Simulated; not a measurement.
# B3La3Pt6Hg4Br4Ag4S4, PBE: a self-consistent calculation at fixed positions

Program: an electronic-structure code (development build), plane waves with its own PAW datasets. The cell is a stack of two films. It was generated, and needn't be a real material.

## Input

Lengths are in Å, energies in eV and positions fractional. Keys for the starting density, mixing and convergence are left out.

```yaml
crystal:
  lattice:
    - [8.946412, -0.021428, -0.019712]
    - [0.023193, -9.706215, 0.002214]
    - [-0.018953, -0.001967, 8.59181]
  atoms:
    - { symbol: B, position: [0.172936, 0.385841, 0.107372] }
    - { symbol: B, position: [0.549398, 0.639798, 0.219193] }
    - { symbol: B, position: [0.848084, 0.885552, 0.068863] }
    - { symbol: La, position: [0.699803, 0.380638, 0.069561] }
    - { symbol: La, position: [0.998534, 0.607652, 0.210306] }
    - { symbol: La, position: [0.384644, 0.924884, 0.051954] }
    - { symbol: Pt, position: [0.694496, 0.728369, 0.040905] }
    - { symbol: Pt, position: [0.035426, 0.304446, 0.219969] }
    - { symbol: Pt, position: [0.367266, 0.223347, 0.077362] }
    - { symbol: Pt, position: [0.688921, 0.007256, 0.07227] }
    - { symbol: Pt, position: [0.050438, 0.976829, 0.222244] }
    - { symbol: Pt, position: [0.368027, 0.568444, 0.0981] }
    - { symbol: Hg, position: [0.977434, 0.835579, 0.797675] }
    - { symbol: Hg, position: [0.48215, 0.306111, 0.817994] }
    - { symbol: Br, position: [0.98478, 0.045498, 0.522928] }
    - { symbol: Br, position: [0.455651, 0.067572, 0.52727] }
    - { symbol: Br, position: [0.972766, 0.58037, 0.52898] }
    - { symbol: Br, position: [0.461647, 0.599482, 0.527514] }
    - { symbol: Ag, position: [0.788181, 0.285088, 0.517144] }
    - { symbol: Ag, position: [0.171355, 0.264327, 0.488586] }
    - { symbol: Ag, position: [0.292471, 0.859776, 0.509114] }
    - { symbol: Ag, position: [0.642337, 0.884841, 0.531125] }
    - { symbol: S, position: [0.738358, 0.801811, 0.815121] }
    - { symbol: S, position: [0.224126, 0.808469, 0.808357] }
    - { symbol: S, position: [0.24799, 0.330957, 0.801269] }
    - { symbol: S, position: [0.725508, 0.330218, 0.788964] }
    - { symbol: Hg, position: [0.727983, 0.562244, 0.813179] }
    - { symbol: Hg, position: [0.227938, 0.589612, 0.805093] }
kpoints:
  mp_grid: { grid: [2, 2, 2], shift: [0.5, 0.0, 0.0] }
magnetization:
  spin_polarized: false
scf:
  occupations: { method: fermi_dirac }
  lower_state_search: "off"
hamiltonian:
  pseudopotentials: { kind: paw }
  xc: pbe
basis:
  ecutwfc: 420
```

## Result

- Free energy: -194706.2589 eV per cell, -6953.7950 eV per atom (its zero depends on the PAW datasets)
- Energy extrapolated to zero smearing: -194706.1018 eV per cell
- Valence electrons: 358
- k-points at the start of the run: 4
- Spin: not polarised

Electrons near each atom are the smooth valence density's integral over a sphere (radii in Å: B 1.15, La 1.40, Pt 1.40, Hg 1.40, Br 1.40, Ag 1.40, S 1.32). The spheres may overlap, only waves up to 11 Å⁻¹ are summed, and the values aren't ionic charges.

| Atom | Electrons |
|---|---|
| B 1 | 3.20 |
| B 2 | 2.54 |
| B 3 | 3.15 |
| La 4 | 8.33 |
| La 5 | 8.16 |
| La 6 | 8.20 |
| Pt 7 | 17.50 |
| Pt 8 | 17.21 |
| Pt 9 | 16.89 |
| Pt 10 | 17.15 |
| Pt 11 | 16.68 |
| Pt 12 | 16.92 |
| Hg 13 | 18.94 |
| Hg 14 | 19.15 |
| Br 15 | 6.03 |
| Br 16 | 6.16 |
| Br 17 | 6.10 |
| Br 18 | 5.97 |
| Ag 19 | 17.89 |
| Ag 20 | 17.91 |
| Ag 21 | 17.93 |
| Ag 22 | 17.92 |
| S 23 | 6.03 |
| S 24 | 5.84 |
| S 25 | 5.55 |
| S 26 | 5.84 |
| Hg 27 | 18.96 |
| Hg 28 | 18.82 |

Long-wave Fourier components of the smooth valence density, as its integral over the cell times exp(-iG·r), in electrons:

| h k l | d, Å | Re | Im |
|---|---|---|---|
| 0 1 0 | 9.706 | -5.79 | 7.85 |
| 1 0 0 | 8.946 | -5.92 | -1.80 |
| 0 0 1 | 8.592 | 29.0 | 15.2 |
| 1 1 0 | 6.594 | -8.23 | 8.23 |
| 1 -1 0 | 6.563 | 23.1 | 5.15 |
| 0 1 1 | 6.435 | -50.9 | -10.4 |
| 0 1 -1 | 6.432 | -1.69 | 41.7 |
| 1 0 -1 | 6.210 | -14.3 | 33.2 |
| 1 0 1 | 6.183 | -40.3 | -8.58 |
| 1 1 -1 | 5.238 | 27.3 | 30.1 |
| 1 -1 -1 | 5.224 | -1.48 | -15.6 |
| 1 1 1 | 5.224 | -37.3 | 58.2 |
| 1 -1 1 | 5.206 | 76.4 | -19.8 |
| 0 2 0 | 4.853 | -27.0 | 37.8 |

This state isn't known to be the ground state.
